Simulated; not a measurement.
# Ga8Se8, a composed functional: a self-consistent calculation at fixed positions

Program: an electronic-structure code (development build), plane waves with its own PAW datasets. The cell is a slab in vacuum. It was generated, and needn't be a real material.

## Input

Lengths are in Å, energies in eV and positions fractional. Keys for the starting density, mixing and convergence are left out.

```yaml
crystal:
  lattice:
    - [16.183983, 0.0, 0.0]
    - [0.310507, 3.788589, 0.0]
    - [0.0, 0.0, 22.40900348]
  atoms:
    - { symbol: Ga, position: [0.177641, 0.260177, 0.37947244] }
    - { symbol: Ga, position: [0.163664, 0.772365, 0.52499935] }
    - { symbol: Ga, position: [0.6657, 0.256103, 0.47851604] }
    - { symbol: Ga, position: [0.657133, 0.758782, 0.62068818] }
    - { symbol: Ga, position: [0.32191, 0.25981, 0.38070711] }
    - { symbol: Ga, position: [0.307702, 0.755802, 0.52406614] }
    - { symbol: Ga, position: [0.815647, 0.254981, 0.47741151] }
    - { symbol: Ga, position: [0.799945, 0.747637, 0.61816448] }
    - { symbol: Se, position: [0.598798, 0.268844, 0.38318715] }
    - { symbol: Se, position: [0.588172, 0.754156, 0.52444173] }
    - { symbol: Se, position: [0.091199, 0.248641, 0.47575677] }
    - { symbol: Se, position: [0.079444, 0.737837, 0.62028129] }
    - { symbol: Se, position: [0.898145, 0.261838, 0.37931183] }
    - { symbol: Se, position: [0.887342, 0.760683, 0.5236123] }
    - { symbol: Se, position: [0.391176, 0.243301, 0.4768959] }
    - { symbol: Se, position: [0.376224, 0.758957, 0.62021704] }
kpoints:
  mp_grid: { grid: [2, 5, 1], shift: [0.5, 0.5, 0.0] }
magnetization:
  spin_polarized: false
scf:
  occupations: { method: cold, width: 0.0342 }
  lower_state_search: "off"
hamiltonian:
  pseudopotentials: { kind: paw }
  xc: { exchange: r2scan, correlation: pbesol }
efield:
  axis: 3
  dipole_correction: true
basis:
  ecutwfc: 500
```

## Result

- Free energy: -74230.9111 eV per cell, -4639.4319 eV per atom (its zero depends on the PAW datasets)
- Energy extrapolated to zero smearing: -74230.9109 eV per cell
- Valence electrons: 232
- k-points at the start of the run: 5
- Spin: not polarised

Electrons near each atom are the smooth valence density's integral over a sphere (radii in Å: Ga 1.40, Se 1.40). The spheres may overlap, only waves up to 11 Å⁻¹ are summed, and the values aren't ionic charges.

| Atom | Electrons |
|---|---|
| Ga 1 | 11.76 |
| Ga 2 | 12.11 |
| Ga 3 | 12.14 |
| Ga 4 | 11.85 |
| Ga 5 | 11.84 |
| Ga 6 | 12.10 |
| Ga 7 | 12.08 |
| Ga 8 | 11.78 |
| Se 9 | 14.77 |
| Se 10 | 15.08 |
| Se 11 | 15.06 |
| Se 12 | 14.72 |
| Se 13 | 14.70 |
| Se 14 | 15.08 |
| Se 15 | 15.05 |
| Se 16 | 14.75 |

Long-wave Fourier components of the smooth valence density, as its integral over the cell times exp(-iG·r), in electrons:

| h k l | d, Å | Re | Im |
|---|---|---|---|
| 0 0 1 | 22.409 | -198 | 0.63 |
| 1 0 0 | 16.130 | -0.29 | -0.30 |
| 1 0 1 | 13.091 | -3.98 | -0.52 |
| 1 0 -1 | 13.091 | 4.65 | 0.58 |
| 0 0 2 | 11.204 | 115 | -0.92 |
| 1 0 2 | 9.202 | 5.34 | 0.95 |
| 1 0 -2 | 9.202 | -6.03 | 0.12 |
| 2 0 0 | 8.065 | -22.5 | -3.43 |
| 2 0 1 | 7.588 | 20.8 | 2.58 |
| 2 0 -1 | 7.588 | 17.3 | 3.49 |
| 0 0 3 | 7.470 | -29.1 | 0.82 |
| 1 0 3 | 6.778 | -2.86 | -0.48 |
| 1 0 -3 | 6.778 | 3.08 | -1.36 |
| 2 0 2 | 6.546 | -12.8 | -1.08 |

This state isn't known to be the ground state.
